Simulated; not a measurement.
# Ni5Y, r2SCAN: a self-consistent calculation at fixed positions

Program: an electronic-structure code (development build), plane waves with its own PAW datasets. The cell is a known structure type with other elements put in, at an estimated volume. It was generated, and needn't be a real material.

## Input

Lengths are in Å, energies in eV and positions fractional. Keys for the starting density, mixing and convergence are left out.

```yaml
crystal:
  lattice:
    - [2.461002, 4.262578, 0.0]
    - [-2.461002, 4.262578, 0.0]
    - [0.0, 0.0, 4.00506]
  atoms:
    - { symbol: Ni, position: [0.3333, 0.3334, 0.0] }
    - { symbol: Ni, position: [0.6666, 0.6667, 0.0] }
    - { symbol: "Y", position: [0.0, 0.0, 0.0] }
    - { symbol: Ni, position: [0.5, 0.5, 0.5] }
    - { symbol: Ni, position: [0.5, 0.0, 0.5] }
    - { symbol: Ni, position: [0.0, 0.5, 0.5] }
kpoints:
  mp_grid: { grid: [4, 4, 5], shift: [0.0, 0.0, 0.5] }
magnetization:
  spin_polarized: false
scf:
  occupations: { method: fermi_dirac, width: 0.0207 }
  lower_state_search: "off"
hamiltonian:
  pseudopotentials: { kind: paw }
  xc: r2scan
basis:
  ecutwfc: 500
```

## Result

- Free energy: -33087.6901 eV per cell, -5514.6150 eV per atom (its zero depends on the PAW datasets)
- Energy extrapolated to zero smearing: -33087.6850 eV per cell
- Valence electrons: 101
- k-points at the start of the run: 21
- Spin: not polarised

Electrons near each atom are the smooth valence density's integral over a sphere (radii in Å: Ni 1.38, Y 1.40). The spheres may overlap, only waves up to 11 Å⁻¹ are summed, and the values aren't ionic charges.

| Atom | Electrons |
|---|---|
| Ni 1 | 17.87 |
| Ni 2 | 17.87 |
| Y 3 | 8.85 |
| Ni 4 | 17.86 |
| Ni 5 | 17.86 |
| Ni 6 | 17.86 |

Long-wave Fourier components of the smooth valence density, as its integral over the cell times exp(-iG·r), in electrons:

| h k l | d, Å | Re | Im |
|---|---|---|---|
| 0 1 0 | 4.263 | -23.9 | 0.00 |
| 1 0 0 | 4.263 | -23.9 | 0.00 |
| 1 1 0 | 4.263 | -23.9 | 0.00 |
| 0 0 1 | 4.005 | -8.29 | 0.00 |
| 0 1 1 | 2.919 | 5.04 | 0.00 |
| 0 1 -1 | 2.919 | 5.04 | 0.00 |
| 1 0 1 | 2.919 | 5.04 | 0.00 |
| 1 0 -1 | 2.919 | 5.04 | 0.00 |
| 1 1 1 | 2.919 | 5.05 | 0.00 |
| 1 1 -1 | 2.919 | 5.05 | 0.00 |
| 1 -1 0 | 2.461 | 16.1 | 0.02 |
| 1 2 0 | 2.461 | 16.1 | -0.01 |
| 2 1 0 | 2.461 | 16.1 | 0.01 |
| 0 2 0 | 2.131 | 25.1 | 0.01 |

This state isn't known to be the ground state.
